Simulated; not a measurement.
# LuFe2Pt4, PBE: a self-consistent calculation at fixed positions

Program: an electronic-structure code (development build), plane waves with its own PAW datasets. The cell is a known structure type with other elements put in, at an estimated volume. It was generated, and needn't be a real material.

## Input

Lengths are in Å, energies in eV and positions fractional. Keys for the starting density, mixing and convergence are left out.

```yaml
crystal:
  lattice:
    - [3.872443, 0.0, 0.0]
    - [-1.936221, 3.353637, 0.0]
    - [0.0, -2.235754, 9.484334]
  atoms:
    - { symbol: Lu, position: [0.0, 0.0, 0.0] }
    - { symbol: Fe, position: [0.21518, 0.43036, 0.64554] }
    - { symbol: Fe, position: [0.78482, 0.56964, 0.35446] }
    - { symbol: Pt, position: [0.1281, 0.2562, 0.3843] }
    - { symbol: Pt, position: [0.8719, 0.7438, 0.6157] }
    - { symbol: Pt, position: [0.2926, 0.5852, 0.8778] }
    - { symbol: Pt, position: [0.7074, 0.4148, 0.1222] }
kpoints:
  mp_grid: { grid: [5, 6, 2], shift: [0.5, 0.5, 0.5] }
magnetization:
  spin_polarized: false
scf:
  occupations: { method: fermi_dirac, width: 0.0139 }
  lower_state_search: "off"
hamiltonian:
  pseudopotentials: { kind: paw }
  xc: pbe
basis:
  ecutwfc: 420
```

## Result

- Free energy: -73780.2707 eV per cell, -10540.0387 eV per atom (its zero depends on the PAW datasets)
- Energy extrapolated to zero smearing: -73780.2657 eV per cell
- Valence electrons: 129
- k-points at the start of the run: 30
- Spin: not polarised

Electrons near each atom are the smooth valence density's integral over a sphere (radii in Å: Lu 1.40, Fe 1.40, Pt 1.40). The spheres may overlap, only waves up to 11 Å⁻¹ are summed, and the values aren't ionic charges.

| Atom | Electrons |
|---|---|
| Lu 1 | 23.72 |
| Fe 2 | 16.74 |
| Fe 3 | 16.74 |
| Pt 4 | 17.22 |
| Pt 5 | 17.22 |
| Pt 6 | 17.35 |
| Pt 7 | 17.35 |

Long-wave Fourier components of the smooth valence density, as its integral over the cell times exp(-iG·r), in electrons:

| h k l | d, Å | Re | Im |
|---|---|---|---|
| 0 0 1 | 9.484 | 4.16 | 0.00 |
| 0 0 2 | 4.742 | 18.4 | 0.00 |
| 0 1 -1 | 3.331 | 33.5 | 0.00 |
| 1 0 0 | 3.331 | 33.5 | 0.00 |
| 1 -1 0 | 3.331 | 33.5 | 0.00 |
| 0 1 0 | 3.264 | -24.5 | 0.00 |
| 1 -1 1 | 3.264 | -24.5 | 0.00 |
| 1 0 -1 | 3.264 | -24.5 | 0.00 |
| 0 0 3 | 3.161 | 37.1 | 0.00 |
| 0 1 -2 | 3.033 | 20.8 | 0.00 |
| 1 0 1 | 3.033 | 20.8 | 0.00 |
| 1 -1 -1 | 3.033 | 20.8 | 0.00 |
| 0 1 1 | 2.889 | 3.10 | 0.00 |
| 1 0 -2 | 2.889 | 3.10 | 0.00 |

This state isn't known to be the ground state.
